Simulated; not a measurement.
# Ni6Au4Cs4, r2SCAN: a self-consistent calculation at fixed positions

Program: an electronic-structure code (development build), plane waves with its own PAW datasets. The cell is disordered. It was generated, and needn't be a real material.

## Input

Lengths are in Å, energies in eV and positions fractional. Keys for the starting density, mixing and convergence are left out.

```yaml
crystal:
  lattice:
    - [6.536153, -1.80226, 0.371715]
    - [5.104831, 6.990332, 0.78026]
    - [-0.089378, -0.356326, 7.081096]
  atoms:
    - { symbol: Ni, position: [0.205685, 0.793653, 0.299294] }
    - { symbol: Ni, position: [0.329064, 0.529203, 0.135309] }
    - { symbol: Ni, position: [0.189845, 0.129673, 0.404553] }
    - { symbol: Ni, position: [0.256164, 0.012134, 0.087113] }
    - { symbol: Ni, position: [0.647819, 0.470092, 0.699675] }
    - { symbol: Ni, position: [0.048139, 0.771467, 0.995431] }
    - { symbol: Au, position: [0.587892, 0.774225, 0.267744] }
    - { symbol: Au, position: [0.423648, 0.301907, 0.381755] }
    - { symbol: Au, position: [0.701527, 0.229208, 0.908625] }
    - { symbol: Au, position: [0.590969, 0.05761, 0.15098] }
    - { symbol: Cs, position: [0.923985, 0.423199, 0.144908] }
    - { symbol: Cs, position: [0.065778, 0.549732, 0.641392] }
    - { symbol: Cs, position: [0.382685, 0.840261, 0.69823] }
    - { symbol: Cs, position: [0.813607, 0.013506, 0.543888] }
kpoints:
  mp_grid: { grid: [3, 3, 3], shift: [0.0, 0.0, 0.0] }
magnetization:
  spin_polarized: false
scf:
  occupations: { method: fermi_dirac, width: 0.0257 }
  lower_state_search: "off"
hamiltonian:
  pseudopotentials: { kind: paw }
  xc: r2scan
basis:
  ecutwfc: 500
```

## Result

- Free energy: -110456.6468 eV per cell, -7889.7605 eV per atom (its zero depends on the PAW datasets)
- Energy extrapolated to zero smearing: -110456.6207 eV per cell
- Valence electrons: 220
- k-points at the start of the run: 14
- Spin: not polarised

Electrons near each atom are the smooth valence density's integral over a sphere (radii in Å: Ni 1.38, Au 1.40, Cs 1.40). The spheres may overlap, only waves up to 11 Å⁻¹ are summed, and the values aren't ionic charges.

| Atom | Electrons |
|---|---|
| Ni 1 | 17.41 |
| Ni 2 | 17.28 |
| Ni 3 | 17.34 |
| Ni 4 | 17.32 |
| Ni 5 | 17.25 |
| Ni 6 | 17.22 |
| Au 7 | 17.87 |
| Au 8 | 17.92 |
| Au 9 | 17.92 |
| Au 10 | 18.04 |
| Cs 11 | 6.72 |
| Cs 12 | 6.71 |
| Cs 13 | 6.74 |
| Cs 14 | 6.74 |

Long-wave Fourier components of the smooth valence density, as its integral over the cell times exp(-iG·r), in electrons:

| h k l | d, Å | Re | Im |
|---|---|---|---|
| 0 1 0 | 8.117 | 15.7 | 1.12 |
| 0 0 1 | 7.078 | 19.0 | -56.0 |
| 1 0 0 | 6.337 | -30.9 | -26.4 |
| 1 1 0 | 6.171 | 25.1 | 7.87 |
| 0 1 1 | 5.397 | 21.2 | -16.1 |
| 0 1 -1 | 5.273 | -6.20 | 39.5 |
| 1 0 1 | 4.828 | -40.5 | 23.6 |
| 1 1 1 | 4.797 | 21.6 | 40.4 |
| 1 0 -1 | 4.622 | 51.6 | -10.7 |
| 1 1 -1 | 4.518 | 10.6 | -1.57 |
| 1 -1 0 | 4.307 | -15.3 | -33.4 |
| 1 2 0 | 4.153 | -13.3 | -7.73 |
| 0 2 0 | 4.058 | -4.35 | -1.04 |
| 1 -1 1 | 3.708 | -22.9 | -11.4 |

This state isn't known to be the ground state.
